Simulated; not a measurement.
# Fe2Sb2, r2SCAN: a self-consistent calculation at fixed positions

Program: an electronic-structure code (development build), plane waves with its own PAW datasets. The cell is a known structure type with other elements put in, at an estimated volume. It was generated, and needn't be a real material.

## Input

Lengths are in Å, energies in eV and positions fractional. Keys for the starting density, mixing and convergence are left out.

```yaml
crystal:
  lattice:
    - [5.61491863, 2.80745932, 2.80745932]
    - [2.80745932, 5.61491863, 2.80745932]
    - [2.80745932, 2.80745932, 5.61491863]
  atoms:
    - { symbol: Fe, position: [0.0, 0.0, 0.0], spin: 5.0 }
    - { symbol: Fe, position: [0.5, 0.5, 0.5], spin: -5.0 }
    - { symbol: Sb, position: [0.25, 0.25, 0.25] }
    - { symbol: Sb, position: [0.75, 0.75, 0.75] }
kpoints:
  mp_grid: { grid: [5, 5, 5], shift: [0.5, 0.5, 0.5] }
magnetization:
  spin_polarized: true
scf:
  occupations: { method: fermi_dirac }
hamiltonian:
  pseudopotentials: { kind: paw }
  xc: r2scan
basis:
  ecutwfc: 500
```

## Result

- Free energy: -21968.2754 eV per cell, -5492.0689 eV per atom (its zero depends on the PAW datasets)
- Energy extrapolated to zero smearing: -21968.2204 eV per cell
- Valence electrons: 62
- k-points at the start of the run: 19
- Spin: collinear
- Total spin moment of the cell: about 0.0 μB

Electrons near each atom are the smooth valence density's integral over a sphere (radii in Å: Fe 1.40, Sb 1.40). The spheres may overlap, only waves up to 11 Å⁻¹ are summed, and the values aren't ionic charges. The spin moments are the program's own, from other spheres that don't overlap.

| Atom | Electrons | Spin moment, μB |
|---|---|---|
| Fe 1 | 15.13 | 3.31 |
| Fe 2 | 15.13 | -3.31 |
| Sb 3 | 13.16 | 0.00 |
| Sb 4 | 13.16 | 0.00 |

Long-wave Fourier components of the smooth valence density, as its integral over the cell times exp(-iG·r), in electrons:

| h k l | d, Å | Re | Im |
|---|---|---|---|
| 2 2 2 | 3.242 | 4.71 | 0.00 |
| 1 0 1 | 3.242 | 4.72 | 0.00 |
| 1 1 0 | 3.242 | 4.72 | 0.00 |
| 0 1 1 | 3.242 | 4.72 | 0.00 |
| 1 1 2 | 2.808 | 38.5 | 0.00 |
| 1 2 1 | 2.808 | 38.5 | 0.00 |
| 2 1 1 | 2.808 | 38.5 | 0.00 |
| 2 3 3 | 1.985 | 28.2 | 0.00 |
| 3 3 2 | 1.985 | 28.2 | 0.00 |
| 3 2 3 | 1.985 | 28.2 | 0.00 |
| 0 1 -1 | 1.985 | 28.3 | 0.00 |
| 1 0 -1 | 1.985 | 28.3 | 0.00 |
| 1 -1 0 | 1.985 | 28.3 | 0.00 |
| 3 3 4 | 1.693 | 4.75 | 0.00 |

This state isn't known to be the ground state.
